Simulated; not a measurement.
# Eu2K2S4, PBE: a self-consistent calculation at fixed positions

Program: an electronic-structure code (development build), plane waves with its own PAW datasets. The cell matches entry 2105800 of the Crystallography Open Database, at 1.004 times its volume per atom.

## Input

Lengths are in Å, energies in eV and positions fractional. Keys for the starting density, mixing and convergence are left out.

```yaml
crystal:
  lattice:
    - [2.05161736, -1.18450227, 14.56568729]
    - [-2.05161736, 1.18450227, 7.28284364]
    - [2.05161736, 3.55350681, 0.0]
  atoms:
    - { symbol: Eu, position: [0.0, 0.5, 0.5] }
    - { symbol: Eu, position: [0.5, 0.5, 0.0] }
    - { symbol: K, position: [0.0, 0.0, 0.0] }
    - { symbol: K, position: [0.5, 0.0, 0.5] }
    - { symbol: S, position: [0.23536, 0.23536, 0.0] }
    - { symbol: S, position: [0.73536, 0.23536, 0.5] }
    - { symbol: S, position: [0.26464, 0.76464, 0.5] }
    - { symbol: S, position: [0.76464, 0.76464, 0.0] }
kpoints:
  mp_grid: { grid: [3, 5, 5], shift: [0.5, 0.5, 0.0] }
magnetization:
  spin_polarized: true
scf:
  occupations: { method: fermi_dirac }
hamiltonian:
  pseudopotentials: { kind: paw }
  xc: pbe
basis:
  ecutwfc: 420
```

## Result

- Free energy: -24229.9049 eV per cell, -3028.7381 eV per atom (its zero depends on the PAW datasets)
- Energy extrapolated to zero smearing: -24229.7732 eV per cell
- Valence electrons: 76
- k-points at the start of the run: 24
- Spin: collinear
- Total spin moment of the cell: about 12.0 μB

Electrons near each atom are the smooth valence density's integral over a sphere (radii in Å: Eu 1.40, K 1.40, S 1.32). The spheres may overlap, only waves up to 11 Å⁻¹ are summed, and the values aren't ionic charges. The spin moments are the program's own, from other spheres that don't overlap.

| Atom | Electrons | Spin moment, μB |
|---|---|---|
| Eu 1 | 14.73 | 6.29 |
| Eu 2 | 14.73 | 6.29 |
| K 3 | 7.86 | -0.01 |
| K 4 | 7.86 | -0.01 |
| S 5 | 5.35 | -0.17 |
| S 6 | 5.35 | -0.17 |
| S 7 | 5.35 | -0.17 |
| S 8 | 5.35 | -0.17 |

Long-wave Fourier components of the smooth valence density, as its integral over the cell times exp(-iG·r), in electrons:

| h k l | d, Å | Re | Im |
|---|---|---|---|
| 2 1 0 | 7.283 | -20.1 | 0.00 |
| 4 2 0 | 3.641 | 22.0 | 0.00 |
| 1 0 1 | 3.507 | -8.97 | 0.00 |
| 1 0 -1 | 3.507 | -8.97 | 0.00 |
| 0 1 0 | 3.507 | -8.97 | 0.00 |
| 1 1 1 | 3.379 | 19.6 | 0.00 |
| 1 1 -1 | 3.379 | 19.6 | 0.00 |
| 2 0 0 | 3.379 | 19.6 | 0.00 |
| 3 1 1 | 2.979 | 39.1 | 0.00 |
| 3 1 -1 | 2.979 | 39.1 | 0.00 |
| 2 2 0 | 2.979 | 39.1 | 0.00 |
| 3 2 1 | 2.757 | -4.43 | 0.00 |
| 3 2 -1 | 2.757 | -4.43 | 0.00 |
| 4 1 0 | 2.757 | -4.43 | 0.00 |

This state isn't known to be the ground state.
